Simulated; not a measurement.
# Rh8Sn3Cu5, PBE: a self-consistent calculation at fixed positions

Program: an electronic-structure code (development build), plane waves with its own PAW datasets. The cell is a crystal's, with a point defect. It was generated, and needn't be a real material.

## Input

Lengths are in Å, energies in eV and positions fractional. Keys for the starting density, mixing and convergence are left out.

```yaml
crystal:
  lattice:
    - [-6.178688, 0.027313, -0.094218]
    - [0.094218, 0.027049, 6.128849]
    - [3.014922, 5.939706, -2.990267]
  atoms:
    - { symbol: Rh, position: [0.885146, 0.383963, 0.251175] }
    - { symbol: Rh, position: [0.403968, 0.900839, 0.254076] }
    - { symbol: Rh, position: [0.619045, 0.639513, 0.792486] }
    - { symbol: Rh, position: [0.088042, 0.107598, 0.734349] }
    - { symbol: Rh, position: [0.626974, 0.133511, 0.722426] }
    - { symbol: Rh, position: [0.105031, 0.599065, 0.736404] }
    - { symbol: Rh, position: [0.8798, 0.885581, 0.253369] }
    - { symbol: Rh, position: [0.322518, 0.34987, 0.218537] }
    - { symbol: Sn, position: [0.801343, 0.762911, 0.510867] }
    - { symbol: Cu, position: [0.246635, 0.254841, 0.485353] }
    - { symbol: Sn, position: [0.001491, 0.537298, 0.018724] }
    - { symbol: Sn, position: [0.53166, 0.999125, 0.019846] }
    - { symbol: Cu, position: [0.983293, 0.991527, 0.006187] }
    - { symbol: Cu, position: [0.531518, 0.501344, 0.012232] }
    - { symbol: Cu, position: [0.752129, 0.241591, 0.522206] }
    - { symbol: Cu, position: [0.28802, 0.768973, 0.533615] }
kpoints:
  mp_grid: { grid: [3, 4, 3], shift: [0.0, 0.0, 0.5] }
magnetization:
  spin_polarized: false
scf:
  occupations: { method: fermi_dirac }
  lower_state_search: "off"
hamiltonian:
  pseudopotentials: { kind: paw }
  xc: pbe
basis:
  ecutwfc: 420
```

## Result

- Free energy: -102420.0882 eV per cell, -6401.2555 eV per atom (its zero depends on the PAW datasets)
- Energy extrapolated to zero smearing: -102419.8748 eV per cell
- Valence electrons: 273
- k-points at the start of the run: 19
- Spin: not polarised

Electrons near each atom are the smooth valence density's integral over a sphere (radii in Å: Rh 1.40, Sn 1.40, Cu 1.40). The spheres may overlap, only waves up to 11 Å⁻¹ are summed, and the values aren't ionic charges.

| Atom | Electrons |
|---|---|
| Rh 1 | 16.48 |
| Rh 2 | 16.45 |
| Rh 3 | 16.59 |
| Rh 4 | 16.55 |
| Rh 5 | 16.48 |
| Rh 6 | 16.41 |
| Rh 7 | 16.69 |
| Rh 8 | 16.32 |
| Sn 9 | 12.89 |
| Cu 10 | 18.74 |
| Sn 11 | 12.77 |
| Sn 12 | 12.78 |
| Cu 13 | 18.91 |
| Cu 14 | 18.85 |
| Cu 15 | 19.15 |
| Cu 16 | 18.67 |

Long-wave Fourier components of the smooth valence density, as its integral over the cell times exp(-iG·r), in electrons:

| h k l | d, Å | Re | Im |
|---|---|---|---|
| 0 0 1 | 5.966 | -4.54 | -0.16 |
| 1 0 0 | 5.506 | 6.90 | 3.53 |
| 0 1 0 | 5.471 | 7.04 | -5.81 |
| 1 0 -1 | 5.465 | 1.17 | 12.4 |
| 0 1 -1 | 5.430 | -3.51 | 14.5 |
| 1 -1 0 | 4.418 | 5.70 | 5.50 |
| 1 1 -1 | 4.284 | 5.40 | -17.7 |
| 1 -1 -1 | 3.551 | 27.1 | 2.79 |
| 1 -1 1 | 3.550 | 25.8 | -8.82 |
| 1 1 0 | 3.501 | 9.37 | 1.69 |
| 1 1 -2 | 3.459 | 12.9 | 12.6 |
| 1 0 1 | 3.358 | -7.41 | 12.5 |
| 0 1 1 | 3.350 | -12.7 | 9.90 |
| 1 0 -2 | 3.330 | -1.44 | 0.46 |

This state isn't known to be the ground state.
